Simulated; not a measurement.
# CuCl3Cs, LDA: a self-consistent calculation at fixed positions

Program: an electronic-structure code (development build), plane waves with its own PAW datasets. The cell is a known structure type with other elements put in, at an estimated volume. It was generated, and needn't be a real material.

## Input

Lengths are in Å, energies in eV and positions fractional. Keys for the starting density, mixing and convergence are left out.

```yaml
crystal:
  lattice:
    - [5.01201756, 0.0, 0.0]
    - [0.0, 5.01201756, 0.0]
    - [0.0, 0.0, 5.01201756]
  atoms:
    - { symbol: Cu, position: [0.0, 0.0, 0.0], spin: 1.0 }
    - { symbol: Cl, position: [0.5, 0.0, 0.0] }
    - { symbol: Cl, position: [0.0, 0.5, 0.0] }
    - { symbol: Cl, position: [0.0, 0.0, 0.5] }
    - { symbol: Cs, position: [0.5, 0.5, 0.5] }
kpoints:
  mp_grid: { grid: [4, 4, 4], shift: [0.0, 0.0, 0.0] }
magnetization:
  spin_polarized: true
scf:
  occupations: { method: fermi_dirac, width: 0.0351 }
hamiltonian:
  pseudopotentials: { kind: paw }
  xc: lda
basis:
  ecutwfc: 420
```

## Result

- Free energy: -15198.2598 eV per cell, -3039.6520 eV per atom (its zero depends on the PAW datasets)
- Energy extrapolated to zero smearing: -15198.2548 eV per cell
- Valence electrons: 49
- k-points at the start of the run: 10
- Spin: collinear, with every site's spin moment under 0.01 μB

Electrons near each atom are the smooth valence density's integral over a sphere (radii in Å: Cu 1.40, Cl 1.28, Cs 1.40). The spheres may overlap, only waves up to 11 Å⁻¹ are summed, and the values aren't ionic charges.

| Atom | Electrons |
|---|---|
| Cu 1 | 18.16 |
| Cl 2 | 6.14 |
| Cl 3 | 6.14 |
| Cl 4 | 6.14 |
| Cs 5 | 6.72 |

Long-wave Fourier components of the smooth valence density, as the integral over the cell of the density times exp(-iG·r), in electrons:

| h k l | d, Å | Re | Im |
|---|---|---|---|
| 0 0 1 | 5.012 | 16.5 | 0.00 |
| 0 1 0 | 5.012 | 16.5 | 0.00 |
| 1 0 0 | 5.012 | 16.5 | 0.00 |
| 0 1 1 | 3.544 | 15.1 | 0.00 |
| 0 1 -1 | 3.544 | 15.1 | 0.00 |
| 1 0 1 | 3.544 | 15.1 | 0.00 |
| 1 0 -1 | 3.544 | 15.1 | 0.00 |
| 1 1 0 | 3.544 | 15.1 | 0.00 |
| 1 -1 0 | 3.544 | 15.1 | 0.00 |
| 1 1 1 | 2.894 | 1.55 | 0.00 |
| 1 1 -1 | 2.894 | 1.55 | 0.00 |
| 1 -1 1 | 2.894 | 1.55 | 0.00 |
| 1 -1 -1 | 2.894 | 1.55 | 0.00 |
| 0 0 2 | 2.506 | 22.7 | 0.00 |

This state isn't known to be the ground state.
